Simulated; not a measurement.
# N9O18Cd3Cs3, r2SCAN: a self-consistent calculation at fixed positions

Program: an electronic-structure code (development build), plane waves with its own PAW datasets. The cell is a slab in vacuum. It was generated, and needn't be a real material.

## Input

Lengths are in Å, energies in eV and positions fractional. Keys for the starting density, mixing and convergence are left out.

```yaml
crystal:
  lattice:
    - [5.554539, 0.0, 0.0]
    - [-0.056, -5.552713, 0.0]
    - [0.0, 0.0, 33.28715916]
  atoms:
    - { symbol: "N", position: [0.041348, 0.49041, 0.34403971] }
    - { symbol: "N", position: [0.999241, 0.461836, 0.51065863] }
    - { symbol: "N", position: [0.022837, 0.474066, 0.67660006] }
    - { symbol: "N", position: [0.466349, 0.098101, 0.33622776] }
    - { symbol: "N", position: [0.489814, 0.096522, 0.50571451] }
    - { symbol: "N", position: [0.456412, 0.078134, 0.67322846] }
    - { symbol: "N", position: [0.07958, 0.013725, 0.41343033] }
    - { symbol: "N", position: [0.085196, 0.030684, 0.5801195] }
    - { symbol: "N", position: [0.074651, 0.022642, 0.74464628] }
    - { symbol: O, position: [0.844493, 0.606789, 0.32999134] }
    - { symbol: O, position: [0.872425, 0.609197, 0.49843957] }
    - { symbol: O, position: [0.847974, 0.595733, 0.66387572] }
    - { symbol: O, position: [0.599445, 0.992807, 0.30890595] }
    - { symbol: O, position: [0.61713, 0.000862, 0.47199239] }
    - { symbol: O, position: [0.588702, 0.978537, 0.64304939] }
    - { symbol: O, position: [0.000426, 0.879339, 0.26368833] }
    - { symbol: O, position: [0.987849, 0.849623, 0.42658822] }
    - { symbol: O, position: [0.98787, 0.845473, 0.60062106] }
    - { symbol: Cd, position: [0.013458, 0.017714, 0.33566356] }
    - { symbol: Cd, position: [0.030224, 0.034745, 0.49967447] }
    - { symbol: Cd, position: [0.989222, 0.019974, 0.66424808] }
    - { symbol: O, position: [0.255575, 0.552364, 0.33985239] }
    - { symbol: O, position: [0.233801, 0.556315, 0.51454308] }
    - { symbol: O, position: [0.213285, 0.582504, 0.67393994] }
    - { symbol: O, position: [0.572599, 0.069788, 0.37001408] }
    - { symbol: O, position: [0.554923, 0.050729, 0.53878709] }
    - { symbol: O, position: [0.542966, 0.081904, 0.70375118] }
    - { symbol: O, position: [0.079074, 0.240011, 0.25535372] }
    - { symbol: O, position: [0.055609, 0.229639, 0.4263148] }
    - { symbol: O, position: [0.057593, 0.234175, 0.59015653] }
    - { symbol: Cs, position: [0.545266, 0.554339, 0.25616868] }
    - { symbol: Cs, position: [0.566515, 0.549733, 0.42103231] }
    - { symbol: Cs, position: [0.548232, 0.529008, 0.58766484] }
kpoints:
  mp_grid: { grid: [3, 3, 1], shift: [0.5, 0.5, 0.0] }
magnetization:
  spin_polarized: false
scf:
  occupations: { method: fermi_dirac }
  lower_state_search: "off"
hamiltonian:
  pseudopotentials: { kind: paw }
  xc: r2scan
efield:
  axis: 3
  dipole_correction: true
basis:
  ecutwfc: 500
```

## Result

- Free energy: -55516.4708 eV per cell, -1682.3173 eV per atom (its zero depends on the PAW datasets)
- Energy extrapolated to zero smearing: -55516.1723 eV per cell
- Valence electrons: 240
- k-points at the start of the run: 5
- Spin: not polarised

Electrons near each atom are the smooth valence density's integral over a sphere (radii in Å: N 1.02, O 0.95, Cd 1.40, Cs 1.40). The spheres may overlap, only waves up to 11 Å⁻¹ are summed, and the values aren't ionic charges.

| Atom | Electrons |
|---|---|
| N 1 | 5.69 |
| N 2 | 5.96 |
| N 3 | 6.09 |
| N 4 | 5.69 |
| N 5 | 5.77 |
| N 6 | 6.19 |
| N 7 | 6.44 |
| N 8 | 5.96 |
| N 9 | 4.06 |
| O 10 | 5.74 |
| O 11 | 6.16 |
| O 12 | 5.95 |
| O 13 | 5.84 |
| O 14 | 5.66 |
| O 15 | 5.79 |
| O 16 | 5.23 |
| O 17 | 6.26 |
| O 18 | 5.80 |
| Cd 19 | 18.38 |
| Cd 20 | 18.41 |
| Cd 21 | 18.47 |
| O 22 | 5.93 |
| O 23 | 5.70 |
| O 24 | 6.01 |
| O 25 | 5.90 |
| O 26 | 6.06 |
| O 27 | 6.19 |
| O 28 | 5.21 |
| O 29 | 5.90 |
| O 30 | 6.07 |
| Cs 31 | 6.68 |
| Cs 32 | 6.69 |
| Cs 33 | 6.69 |

Long-wave Fourier components of the smooth valence density, as its integral over the cell times exp(-iG·r), in electrons:

| h k l | d, Å | Re | Im |
|---|---|---|---|
| 0 0 1 | 33.287 | -153 | -11.8 |
| 0 0 2 | 16.644 | 0.03 | -0.53 |
| 0 0 3 | 11.096 | 54.7 | 12.6 |
| 0 0 4 | 8.322 | -2.49 | -0.58 |
| 0 0 5 | 6.657 | -52.5 | -11.5 |
| 1 0 0 | 5.554 | 60.0 | -1.22 |
| 0 1 0 | 5.553 | 59.6 | -6.63 |
| 0 0 6 | 5.548 | 58.6 | 0.20 |
| 1 0 1 | 5.479 | -38.1 | 0.45 |
| 1 0 -1 | 5.479 | -40.4 | -0.17 |
| 0 1 1 | 5.477 | -36.9 | 10.0 |
| 0 1 -1 | 5.477 | -40.3 | -0.55 |
| 1 0 2 | 5.269 | 1.91 | -1.23 |
| 1 0 -2 | 5.269 | 1.56 | 1.12 |

This state isn't known to be the ground state.
